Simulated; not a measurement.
# Zn2Mn4O8, PBE +U: a self-consistent calculation at fixed positions

Program: an electronic-structure code (development build), plane waves with its own PAW datasets. The cell is a known structure type with other elements put in, at an estimated volume. It was generated, and needn't be a real material.

## Input

Lengths are in Å, energies in eV and positions fractional. Keys for the starting density, mixing and convergence are left out.

```yaml
crystal:
  lattice:
    - [0.0, 4.01073883, 4.01073883]
    - [4.01073883, 0.0, 4.01073883]
    - [4.01073883, 4.01073883, 0.0]
  atoms:
    - { symbol: Zn, position: [0.125, 0.125, 0.125] }
    - { symbol: Zn, position: [0.875, 0.875, 0.875] }
    - { symbol: Mn, position: [0.5, 0.5, 0.5], spin: 4.5 }
    - { symbol: Mn, position: [0.0, 0.5, 0.5], spin: 4.5 }
    - { symbol: Mn, position: [0.5, 0.5, 0.0], spin: 4.5 }
    - { symbol: Mn, position: [0.5, 0.0, 0.5], spin: 4.5 }
    - { symbol: O, position: [0.2643, 0.2643, 0.2643] }
    - { symbol: O, position: [0.2929, 0.7357, 0.7357] }
    - { symbol: O, position: [0.2643, 0.2643, 0.7071] }
    - { symbol: O, position: [0.7357, 0.2929, 0.7357] }
    - { symbol: O, position: [0.7071, 0.2643, 0.2643] }
    - { symbol: O, position: [0.7357, 0.7357, 0.7357] }
    - { symbol: O, position: [0.2643, 0.7071, 0.2643] }
    - { symbol: O, position: [0.7357, 0.7357, 0.2929] }
kpoints:
  mp_grid: { grid: [4, 4, 4], shift: [0.0, 0.0, 0.0] }
magnetization:
  spin_polarized: true
scf:
  occupations: { method: gaussian, width: 0.0114 }
hamiltonian:
  pseudopotentials: { kind: paw }
  xc: pbe
  hubbard:
    projectors: all-electron-ortho-atomic
    sites: [{ species: Mn, l: d, u_eff: 3.27 }]
basis:
  ecutwfc: 420
```

## Result

- Free energy: -26765.5639 eV per cell, -1911.8260 eV per atom (its zero depends on the PAW datasets)
- Energy extrapolated to zero smearing: -26765.5639 eV per cell
- Valence electrons: 132
- k-points at the start of the run: 36 (the crystal's symmetry wasn't imposed)
- Spin: collinear
- Total spin moment of the cell: about 0.0 μB

Electrons near each atom are the smooth valence density's integral over a sphere (radii in Å: Zn 1.40, Mn 1.40, O 0.95). The spheres may overlap, only waves up to 11 Å⁻¹ are summed, and the values aren't ionic charges. The spin moments are the program's own, from other spheres that don't overlap.

| Atom | Electrons | Spin moment, μB |
|---|---|---|
| Zn 1 | 12.00 | 0.00 |
| Zn 2 | 12.00 | 0.00 |
| Mn 3 | 16.10 | 1.65 |
| Mn 4 | 16.10 | -1.66 |
| Mn 5 | 16.09 | -1.64 |
| Mn 6 | 16.10 | 1.65 |
| O 7 | 5.85 | 0.00 |
| O 8 | 5.85 | 0.00 |
| O 9 | 5.86 | -0.01 |
| O 10 | 5.86 | 0.00 |
| O 11 | 5.85 | 0.00 |
| O 12 | 5.85 | 0.00 |
| O 13 | 5.86 | 0.00 |
| O 14 | 5.86 | -0.01 |

Long-wave Fourier components of the smooth valence density, as the integral over the cell of the density times exp(-iG·r), in electrons:

| h k l | d, Å | Re | Im |
|---|---|---|---|
| 0 0 1 | 4.631 | -16.6 | 0.00 |
| 0 1 0 | 4.631 | -16.6 | 0.00 |
| 1 0 0 | 4.631 | -16.6 | 0.00 |
| 1 1 1 | 4.631 | 16.6 | 0.00 |
| 0 1 -1 | 2.836 | 17.6 | 0.00 |
| 1 0 -1 | 2.836 | 17.5 | 0.00 |
| 1 1 2 | 2.836 | -17.6 | 0.00 |
| 1 2 1 | 2.836 | -17.5 | 0.00 |
| 1 -1 0 | 2.836 | 17.6 | 0.00 |
| 2 1 1 | 2.836 | -17.6 | 0.00 |
| 1 1 -1 | 2.419 | 26.8 | 0.00 |
| 1 2 0 | 2.419 | -26.8 | 0.00 |
| 2 1 0 | 2.419 | -26.8 | 0.00 |
| 2 2 1 | 2.419 | -26.8 | 0.00 |

This state isn't known to be the ground state.
